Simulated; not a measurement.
# Rh2O4, r2SCAN: a self-consistent calculation at fixed positions

Program: an electronic-structure code (development build), plane waves with its own PAW datasets. The cell is a known structure type with other elements put in, at an estimated volume. It was generated, and needn't be a real material.

## Input

Lengths are in Å, energies in eV and positions fractional. Keys for the starting density, mixing and convergence are left out.

```yaml
crystal:
  lattice:
    - [4.61014665, 0.0, 0.0]
    - [0.0, 4.61014665, 0.0]
    - [0.0, 0.0, 3.03048763]
  atoms:
    - { symbol: Rh, position: [0.0, 0.0, 0.0], spin: 5.0 }
    - { symbol: Rh, position: [0.5, 0.5, 0.5], spin: 5.0 }
    - { symbol: O, position: [0.304, 0.304, 0.0] }
    - { symbol: O, position: [0.696, 0.696, 0.0] }
    - { symbol: O, position: [0.804, 0.196, 0.5] }
    - { symbol: O, position: [0.196, 0.804, 0.5] }
kpoints:
  mp_grid: { grid: [4, 4, 6], shift: [0.0, 0.0, 0.0] }
magnetization:
  spin_polarized: true
scf:
  occupations: { method: gaussian, width: 0.0129 }
hamiltonian:
  pseudopotentials: { kind: paw }
  xc: r2scan
basis:
  ecutwfc: 500
```

## Result

- Free energy: -15100.1069 eV per cell, -2516.6845 eV per atom (its zero depends on the PAW datasets)
- Energy extrapolated to zero smearing: -15100.1067 eV per cell
- Valence electrons: 58
- k-points at the start of the run: 24
- Spin: collinear
- Total spin moment of the cell: about 1.6 μB

Electrons near each atom are the smooth valence density's integral over a sphere (radii in Å: Rh 1.40, O 0.95). The spheres may overlap, only waves up to 11 Å⁻¹ are summed, and the values aren't ionic charges. The spin moments are the program's own, from other spheres that don't overlap.

| Atom | Electrons | Spin moment, μB |
|---|---|---|
| Rh 1 | 16.83 | 0.37 |
| Rh 2 | 16.83 | 0.37 |
| O 3 | 5.71 | 0.17 |
| O 4 | 5.71 | 0.17 |
| O 5 | 5.71 | 0.17 |
| O 6 | 5.71 | 0.17 |

Long-wave Fourier components of the smooth valence density, as its integral over the cell times exp(-iG·r), in electrons:

| h k l | d, Å | Re | Im |
|---|---|---|---|
| 1 1 0 | 3.260 | 24.3 | 0.00 |
| 1 -1 0 | 3.260 | 24.3 | 0.00 |
| 0 1 1 | 2.532 | 12.8 | 0.00 |
| 0 1 -1 | 2.532 | 12.8 | 0.00 |
| 1 0 1 | 2.532 | 12.8 | 0.00 |
| 1 0 -1 | 2.532 | 12.8 | 0.00 |
| 0 2 0 | 2.305 | 5.22 | 0.00 |
| 2 0 0 | 2.305 | 5.22 | 0.00 |
| 1 1 1 | 2.220 | -12.1 | 0.00 |
| 1 1 -1 | 2.220 | -12.1 | 0.00 |
| 1 -1 1 | 2.220 | 12.1 | 0.00 |
| 1 -1 -1 | 2.220 | 12.1 | 0.00 |
| 1 2 0 | 2.062 | 7.43 | 0.00 |
| 1 -2 0 | 2.062 | -7.43 | 0.00 |

This state isn't known to be the ground state.
